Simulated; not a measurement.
# Se4Cu3V, a composed functional: a self-consistent calculation at fixed positions

Program: an electronic-structure code (development build), plane waves with its own PAW datasets. The cell is a crystal's, with a point defect. It was generated, and needn't be a real material.

## Input

Lengths are in Å, energies in eV and positions fractional. Keys for the starting density, mixing and convergence are left out.

```yaml
crystal:
  lattice:
    - [5.697122, 0.017362, -0.065573]
    - [0.017362, 5.568376, -0.030047]
    - [-0.065573, -0.030047, 5.694241]
  atoms:
    - { symbol: Se, position: [0.988279, 0.00423, 0.005742] }
    - { symbol: Cu, position: [0.497891, 0.996082, 0.013886] }
    - { symbol: Cu, position: [0.966092, 0.504261, 0.978188] }
    - { symbol: Cu, position: [0.040324, 0.984986, 0.499936] }
    - { symbol: V, position: [0.236663, 0.21274, 0.246802] }
    - { symbol: Se, position: [0.247795, 0.767964, 0.783322] }
    - { symbol: Se, position: [0.751384, 0.797551, 0.222482] }
    - { symbol: Se, position: [0.742336, 0.224658, 0.786111] }
kpoints:
  mp_grid: { grid: [3, 3, 3], shift: [0.0, 0.5, 0.0] }
magnetization:
  spin_polarized: false
scf:
  occupations: { method: fermi_dirac, width: 0.0111 }
  lower_state_search: "off"
hamiltonian:
  pseudopotentials: { kind: paw }
  xc: { exchange: r2scan, correlation: pbe }
basis:
  ecutwfc: 500
```

## Result

- Free energy: -44710.8732 eV per cell, -5588.8592 eV per atom (its zero depends on the PAW datasets)
- Energy extrapolated to zero smearing: -44710.8716 eV per cell
- Valence electrons: 134
- k-points at the start of the run: 14
- Spin: not polarised

Electrons near each atom are the smooth valence density's integral over a sphere (radii in Å: Se 1.40, Cu 1.40, V 1.40). The spheres may overlap, only waves up to 11 Å⁻¹ are summed, and the values aren't ionic charges.

| Atom | Electrons |
|---|---|
| Se 1 | 15.68 |
| Cu 2 | 19.14 |
| Cu 3 | 18.64 |
| Cu 4 | 18.65 |
| V 5 | 12.20 |
| Se 6 | 15.25 |
| Se 7 | 15.47 |
| Se 8 | 15.33 |

Long-wave Fourier components of the smooth valence density, as its integral over the cell times exp(-iG·r), in electrons:

| h k l | d, Å | Re | Im |
|---|---|---|---|
| 1 0 0 | 5.696 | 31.2 | 3.05 |
| 0 0 1 | 5.693 | 40.1 | 2.88 |
| 0 1 0 | 5.568 | 41.9 | 4.88 |
| 1 0 -1 | 4.074 | -6.09 | 8.68 |
| 0 1 -1 | 4.002 | -4.38 | 7.40 |
| 1 1 0 | 3.994 | -0.04 | -3.82 |
| 1 0 1 | 3.981 | -1.51 | 11.8 |
| 1 -1 0 | 3.970 | -7.67 | -5.97 |
| 0 1 1 | 3.960 | 0.06 | -6.33 |
| 1 1 -1 | 3.306 | -30.3 | -39.8 |
| 1 -1 -1 | 3.269 | -37.8 | 46.2 |
| 1 -1 1 | 3.243 | -32.6 | -39.3 |
| 1 1 1 | 3.234 | -30.9 | 40.2 |
| 2 0 0 | 2.848 | 10.5 | -1.85 |

This state isn't known to be the ground state.
